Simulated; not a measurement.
# VI2Cu2TmGe2, r2SCAN: a self-consistent calculation at fixed positions

Program: an electronic-structure code (development build), plane waves with its own PAW datasets. The cell is a stack of two films. It was generated, and needn't be a real material.

## Input

Lengths are in Å, energies in eV and positions fractional. Keys for the starting density, mixing and convergence are left out.

```yaml
crystal:
  lattice:
    - [7.646954, -0.000351, 0.002319]
    - [1.024328, 3.812775, -0.001622]
    - [0.0021, -0.003507, 6.920289]
  atoms:
    - { symbol: V, position: [0.195035, 0.723719, 0.265477], spin: 2.0 }
    - { symbol: I, position: [0.987951, 0.392596, 0.116997] }
    - { symbol: I, position: [0.450022, 0.139209, 0.363857] }
    - { symbol: Cu, position: [0.426168, 0.659789, 0.791211], spin: -1.0 }
    - { symbol: Cu, position: [0.842943, 0.986141, 0.687362], spin: 1.0 }
    - { symbol: Tm, position: [0.131705, 0.300877, 0.753221], spin: -2.0 }
    - { symbol: Ge, position: [0.552019, 0.100595, 0.624683] }
    - { symbol: Ge, position: [0.692101, 0.467751, 0.811819] }
kpoints:
  mp_grid: { grid: [3, 5, 3], shift: [0.0, 0.5, 0.5] }
magnetization:
  spin_polarized: true
scf:
  occupations: { method: gaussian, width: 0.0911 }
hamiltonian:
  pseudopotentials: { kind: paw }
  xc: r2scan
basis:
  ecutwfc: 500
```

## Result

- Free energy: -52756.3035 eV per cell, -6594.5379 eV per atom (its zero depends on the PAW datasets)
- Energy extrapolated to zero smearing: -52756.2901 eV per cell
- Valence electrons: 136
- k-points at the start of the run: 23
- Spin: collinear
- Total spin moment of the cell: about 2.3 μB

Electrons near each atom are the smooth valence density's integral over a sphere (radii in Å: V 1.40, I 1.40, Cu 1.40, Tm 1.40, Ge 1.40). The spheres may overlap, only waves up to 11 Å⁻¹ are summed, and the values aren't ionic charges. The spin moments are the program's own, from other spheres that don't overlap.

| Atom | Electrons | Spin moment, μB |
|---|---|---|
| V 1 | 11.98 | 2.72 |
| I 2 | 15.29 | -0.01 |
| I 3 | 15.70 | 0.00 |
| Cu 4 | 19.04 | 0.01 |
| Cu 5 | 18.88 | 0.01 |
| Tm 6 | 20.78 | -1.54 |
| Ge 7 | 14.24 | 0.01 |
| Ge 8 | 13.63 | 0.00 |

Long-wave Fourier components of the smooth valence density, as its integral over the cell times exp(-iG·r), in electrons:

| h k l | d, Å | Re | Im |
|---|---|---|---|
| 1 0 0 | 7.385 | -4.00 | -7.02 |
| 0 0 1 | 6.920 | -5.84 | 42.7 |
| 1 0 1 | 5.052 | 0.29 | -9.62 |
| 1 0 -1 | 5.048 | 34.7 | 6.23 |
| 1 1 0 | 3.815 | -5.60 | 1.22 |
| 0 1 0 | 3.813 | -3.47 | -17.6 |
| 2 0 0 | 3.693 | 16.3 | -1.22 |
| 0 0 2 | 3.460 | -58.2 | -4.13 |
| 1 1 -1 | 3.342 | -2.07 | -36.3 |
| 0 1 -1 | 3.341 | -34.7 | 6.03 |
| 1 1 1 | 3.340 | 13.7 | -16.5 |
| 0 1 1 | 3.338 | -22.4 | 4.93 |
| 2 0 1 | 3.259 | 1.55 | -9.59 |
| 2 0 -1 | 3.257 | -3.64 | 3.08 |

This state isn't known to be the ground state. An open f shell has many self-consistent states, and a run often ends in a higher one.
